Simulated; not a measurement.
# Ga2CaAl2, PBE: a self-consistent calculation at fixed positions

Program: an electronic-structure code (development build), plane waves with its own PAW datasets. The cell matches entry 8104451 of the Crystallography Open Database, at 1.037 times its volume per atom.

## Input

Lengths are in Å, energies in eV and positions fractional. Keys for the starting density, mixing and convergence are left out.

```yaml
crystal:
  lattice:
    - [0.0, 4.330342, 0.0]
    - [4.330342, 0.0, 0.0]
    - [2.165171, 2.165171, -5.574885]
  atoms:
    - { symbol: Ga, position: [0.38767, 0.38767, 0.22466] }
    - { symbol: Ga, position: [0.61233, 0.61233, 0.77534] }
    - { symbol: Ca, position: [0.0, 0.0, 0.0] }
    - { symbol: Al, position: [0.75, 0.25, 0.5] }
    - { symbol: Al, position: [0.25, 0.75, 0.5] }
kpoints:
  mp_grid: { grid: [5, 5, 3], shift: [0.5, 0.5, 0.0] }
magnetization:
  spin_polarized: false
scf:
  occupations: { method: cold, width: 0.0198 }
  lower_state_search: "off"
hamiltonian:
  pseudopotentials: { kind: paw }
  xc: pbe
basis:
  ecutwfc: 420
```

## Result

- Free energy: -10459.5505 eV per cell, -2091.9101 eV per atom (its zero depends on the PAW datasets)
- Energy extrapolated to zero smearing: -10459.5505 eV per cell
- Valence electrons: 42
- k-points at the start of the run: 24
- Spin: not polarised

Electrons near each atom are the smooth valence density's integral over a sphere (radii in Å: Ga 1.40, Ca 1.40, Al 1.40). The spheres may overlap, only waves up to 11 Å⁻¹ are summed, and the values aren't ionic charges.

| Atom | Electrons |
|---|---|
| Ga 1 | 12.22 |
| Ga 2 | 12.22 |
| Ca 3 | 8.35 |
| Al 4 | 2.03 |
| Al 5 | 2.03 |

Long-wave Fourier components of the smooth valence density, as its integral over the cell times exp(-iG·r), in electrons:

| h k l | d, Å | Re | Im |
|---|---|---|---|
| 0 0 1 | 5.575 | 7.95 | 0.00 |
| 0 1 0 | 4.037 | -9.07 | 0.00 |
| 0 1 1 | 4.037 | -9.06 | 0.00 |
| 1 0 0 | 4.037 | -9.07 | 0.00 |
| 1 0 1 | 4.037 | -9.06 | 0.00 |
| 1 1 1 | 3.062 | 22.9 | 0.00 |
| 1 -1 0 | 3.062 | 22.9 | 0.00 |
| 0 1 2 | 2.820 | 14.5 | 0.00 |
| 0 1 -1 | 2.820 | 14.5 | 0.00 |
| 1 0 2 | 2.820 | 14.5 | 0.00 |
| 1 0 -1 | 2.820 | 14.5 | 0.00 |
| 0 0 2 | 2.787 | -10.8 | 0.00 |
| 1 1 0 | 2.684 | 8.23 | 0.00 |
| 1 1 2 | 2.684 | 8.20 | 0.00 |

This state isn't known to be the ground state.
